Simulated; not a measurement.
# Bi2O3Br2Sr2, r2SCAN: a self-consistent calculation at fixed positions

Program: an electronic-structure code (development build), plane waves with its own PAW datasets. The cell is a crystal's, with a point defect. It was generated, and needn't be a real material.

## Input

Lengths are in Å, energies in eV and positions fractional. Keys for the starting density, mixing and convergence are left out.

```yaml
crystal:
  lattice:
    - [5.617759, 0.070064, 0.011432]
    - [2.730984, -6.406634, 0.059505]
    - [-0.011191, 0.047361, -5.551722]
  atoms:
    - { symbol: Bi, position: [0.102538, 0.83742, 0.753859] }
    - { symbol: Bi, position: [0.920144, 0.144417, 0.223862] }
    - { symbol: O, position: [0.248311, 0.020815, 0.049358] }
    - { symbol: O, position: [0.767157, 0.991751, 0.526856] }
    - { symbol: O, position: [0.232401, 0.011803, 0.513833] }
    - { symbol: Br, position: [0.803398, 0.48154, 0.775059] }
    - { symbol: Br, position: [0.22788, 0.47831, 0.229607] }
    - { symbol: Sr, position: [0.376722, 0.219161, 0.713421] }
    - { symbol: Sr, position: [0.551913, 0.824713, 0.219096] }
kpoints:
  mp_grid: { grid: [4, 3, 3], shift: [0.5, 0.5, 0.0] }
magnetization:
  spin_polarized: false
scf:
  occupations: { method: fermi_dirac }
  lower_state_search: "off"
hamiltonian:
  pseudopotentials: { kind: paw }
  xc: r2scan
basis:
  ecutwfc: 500
```

## Result

- Free energy: -39231.0789 eV per cell, -4359.0088 eV per atom (its zero depends on the PAW datasets)
- Energy extrapolated to zero smearing: -39231.0787 eV per cell
- Valence electrons: 82
- k-points at the start of the run: 18
- Spin: not polarised

Electrons near each atom are the smooth valence density's integral over a sphere (radii in Å: Bi 1.40, O 0.95, Br 1.40, Sr 1.40). The spheres may overlap, only waves up to 11 Å⁻¹ are summed, and the values aren't ionic charges.

| Atom | Electrons |
|---|---|
| Bi 1 | 12.80 |
| Bi 2 | 12.94 |
| O 3 | 5.90 |
| O 4 | 5.68 |
| O 5 | 5.77 |
| Br 6 | 6.13 |
| Br 7 | 6.13 |
| Sr 8 | 8.17 |
| Sr 9 | 8.36 |

Long-wave Fourier components of the smooth valence density, as its integral over the cell times exp(-iG·r), in electrons:

| h k l | d, Å | Re | Im |
|---|---|---|---|
| 0 1 0 | 6.439 | 25.1 | -2.27 |
| 0 0 1 | 5.551 | -2.24 | -0.24 |
| 1 0 0 | 5.195 | 11.1 | -9.81 |
| 1 1 0 | 5.102 | 7.46 | -6.77 |
| 0 1 -1 | 4.240 | 0.30 | 3.53 |
| 0 1 1 | 4.170 | -10.8 | -2.02 |
| 1 0 1 | 3.799 | 7.32 | -1.14 |
| 1 0 -1 | 3.788 | -5.69 | -4.43 |
| 1 1 -1 | 3.777 | 9.45 | -6.98 |
| 1 1 1 | 3.737 | -7.95 | -6.70 |
| 1 -1 0 | 3.452 | 3.43 | -3.57 |
| 1 2 0 | 3.371 | 7.65 | -4.37 |
| 0 2 0 | 3.220 | 6.83 | 1.74 |
| 1 -1 1 | 2.946 | 25.4 | -1.53 |

This state isn't known to be the ground state.
